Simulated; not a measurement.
# As2C6N6Be, a composed functional: a self-consistent calculation at fixed positions

Program: an electronic-structure code (development build), plane waves with its own PAW datasets. The cell is a crystal's, with a point defect. It was generated, and needn't be a real material.

## Input

Lengths are in Å, energies in eV and positions fractional. Keys for the starting density, mixing and convergence are left out.

```yaml
crystal:
  lattice:
    - [4.884333, 3.56573, -0.185655]
    - [4.769404, -3.412659, -0.000258]
    - [1.997012, 0.263966, -9.174085]
  atoms:
    - { symbol: As, position: [0.274723, 0.284475, 0.739289] }
    - { symbol: As, position: [0.711499, 0.691984, 0.260571] }
    - { symbol: C, position: [0.435924, 0.010652, 0.649087] }
    - { symbol: C, position: [0.980725, 0.562021, 0.35273] }
    - { symbol: "N", position: [0.387663, 0.990978, 0.059547] }
    - { symbol: "N", position: [0.012141, 0.601824, 0.953537] }
    - { symbol: C, position: [0.985913, 0.225783, 0.749033] }
    - { symbol: C, position: [0.767855, 0.022927, 0.262056] }
    - { symbol: "N", position: [0.783669, 0.204157, 0.762143] }
    - { symbol: "N", position: [0.78412, 0.222189, 0.24128] }
    - { symbol: "N", position: [0.532329, 0.840184, 0.563422] }
    - { symbol: "N", position: [0.109772, 0.507118, 0.447191] }
    - { symbol: C, position: [0.348494, 0.076893, 0.923893] }
    - { symbol: C, position: [0.931582, 0.641933, 0.074413] }
    - { symbol: Be, position: [0.035826, 0.950757, 0.514181] }
kpoints:
  mp_grid: { grid: [3, 3, 2], shift: [0.5, 0.5, 0.5] }
magnetization:
  spin_polarized: false
scf:
  occupations: { method: fermi_dirac }
  lower_state_search: "off"
hamiltonian:
  pseudopotentials: { kind: paw }
  xc: { exchange: b88, correlation: pbe }
basis:
  ecutwfc: 420
```

## Result

- Free energy: -13630.1930 eV per cell, -908.6795 eV per atom (its zero depends on the PAW datasets)
- Energy extrapolated to zero smearing: -13630.1695 eV per cell
- Valence electrons: 86
- k-points at the start of the run: 9
- Spin: not polarised

Electrons near each atom are the smooth valence density's integral over a sphere (radii in Å: As 1.40, C 1.06, N 1.02, Be 1.31). The spheres may overlap, only waves up to 11 Å⁻¹ are summed, and the values aren't ionic charges.

| Atom | Electrons |
|---|---|
| As 1 | 14.59 |
| As 2 | 14.26 |
| C 3 | 4.32 |
| C 4 | 4.39 |
| N 5 | 4.81 |
| N 6 | 5.24 |
| C 7 | 4.41 |
| C 8 | 4.49 |
| N 9 | 5.00 |
| N 10 | 5.19 |
| N 11 | 4.91 |
| N 12 | 5.02 |
| C 13 | 4.01 |
| C 14 | 4.65 |
| Be 15 | 1.07 |

Long-wave Fourier components of the smooth valence density, as its integral over the cell times exp(-iG·r), in electrons:

| h k l | d, Å | Re | Im |
|---|---|---|---|
| 0 0 1 | 9.125 | -0.91 | 0.12 |
| 1 0 0 | 5.651 | 3.21 | 4.37 |
| 0 1 0 | 5.543 | -0.48 | -3.59 |
| 1 0 1 | 5.246 | 30.6 | -4.60 |
| 0 1 1 | 4.951 | 29.6 | 5.09 |
| 1 1 0 | 4.696 | -34.2 | -2.80 |
| 1 1 1 | 4.632 | -3.74 | -1.17 |
| 0 0 2 | 4.562 | -22.8 | -0.46 |
| 0 1 -1 | 4.550 | -23.7 | -7.48 |
| 1 0 -1 | 4.458 | -25.1 | 2.14 |
| 1 0 2 | 3.911 | 0.24 | -4.14 |
| 1 1 -1 | 3.832 | 2.67 | 1.28 |
| 1 1 2 | 3.730 | -4.20 | 3.24 |
| 0 1 2 | 3.700 | 1.04 | 6.30 |

This state isn't known to be the ground state.
